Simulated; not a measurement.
# Si2LuPt2, PBEsol with spin-orbit coupling: a self-consistent calculation at fixed positions

Program: an electronic-structure code (development build), plane waves with its own PAW datasets. The cell is strained, with displaced atoms. It was generated, and needn't be a real material.

## Input

Lengths are in Å, energies in eV and positions fractional. Keys for the starting density, mixing and convergence are left out.

```yaml
crystal:
  lattice:
    - [-0.030945, 3.96464, 0.013962]
    - [4.069736, -0.030945, -0.066081]
    - [2.099581, 1.949905, -4.86865]
  atoms:
    - { symbol: Si, position: [0.406081, 0.369341, 0.28023] }
    - { symbol: Si, position: [0.673795, 0.59647, 0.741557] }
    - { symbol: Lu, position: [0.974019, 0.978838, 0.008569] }
    - { symbol: Pt, position: [0.78741, 0.325908, 0.474906] }
    - { symbol: Pt, position: [0.252703, 0.756988, 0.485184] }
kpoints:
  mp_grid: { grid: [5, 5, 4], shift: [0.0, 0.5, 0.0] }
magnetization:
  noncollinear: true
  spin_orbit: true
scf:
  occupations: { method: fermi_dirac }
hamiltonian:
  pseudopotentials: { kind: paw_fr }
  xc: pbesol
basis:
  ecutwfc: 420
```

## Result

- Free energy: -40709.1788 eV per cell, -8141.8358 eV per atom (its zero depends on the PAW datasets)
- Energy extrapolated to zero smearing: -40709.1416 eV per cell
- Valence electrons: 69
- k-points at the start of the run: 51
- Spin: spinor wavefunctions, with every site's spin moment under 0.01 μB

Electrons near each atom are the smooth valence density's integral over a sphere (radii in Å: Si 1.40, Lu 1.40, Pt 1.40). The spheres may overlap, only waves up to 11 Å⁻¹ are summed, and the values aren't ionic charges.

| Atom | Electrons |
|---|---|
| Si 1 | 4.74 |
| Si 2 | 4.41 |
| Lu 3 | 22.94 |
| Pt 4 | 17.81 |
| Pt 5 | 17.70 |

Long-wave Fourier components of the smooth valence density, as its integral over the cell times exp(-iG·r), in electrons:

| h k l | d, Å | Re | Im |
|---|---|---|---|
| 0 0 1 | 4.841 | -8.51 | -4.79 |
| 0 1 1 | 3.795 | 22.0 | 0.82 |
| 0 1 0 | 3.707 | 11.0 | 3.70 |
| 1 0 0 | 3.677 | 19.3 | 3.37 |
| 1 0 1 | 3.660 | 14.8 | 2.83 |
| 1 -1 0 | 2.861 | -2.07 | -3.04 |
| 1 1 1 | 2.818 | -1.19 | 8.65 |
| 0 1 2 | 2.569 | 13.9 | 0.39 |
| 1 0 -1 | 2.511 | 13.4 | 3.73 |
| 1 0 2 | 2.495 | 16.7 | 0.59 |
| 1 -1 -1 | 2.493 | 32.5 | 1.64 |
| 0 1 -1 | 2.489 | 19.7 | 1.33 |
| 1 1 2 | 2.454 | 31.1 | 0.61 |
| 1 -1 1 | 2.433 | 31.3 | 4.07 |

This state isn't known to be the ground state.
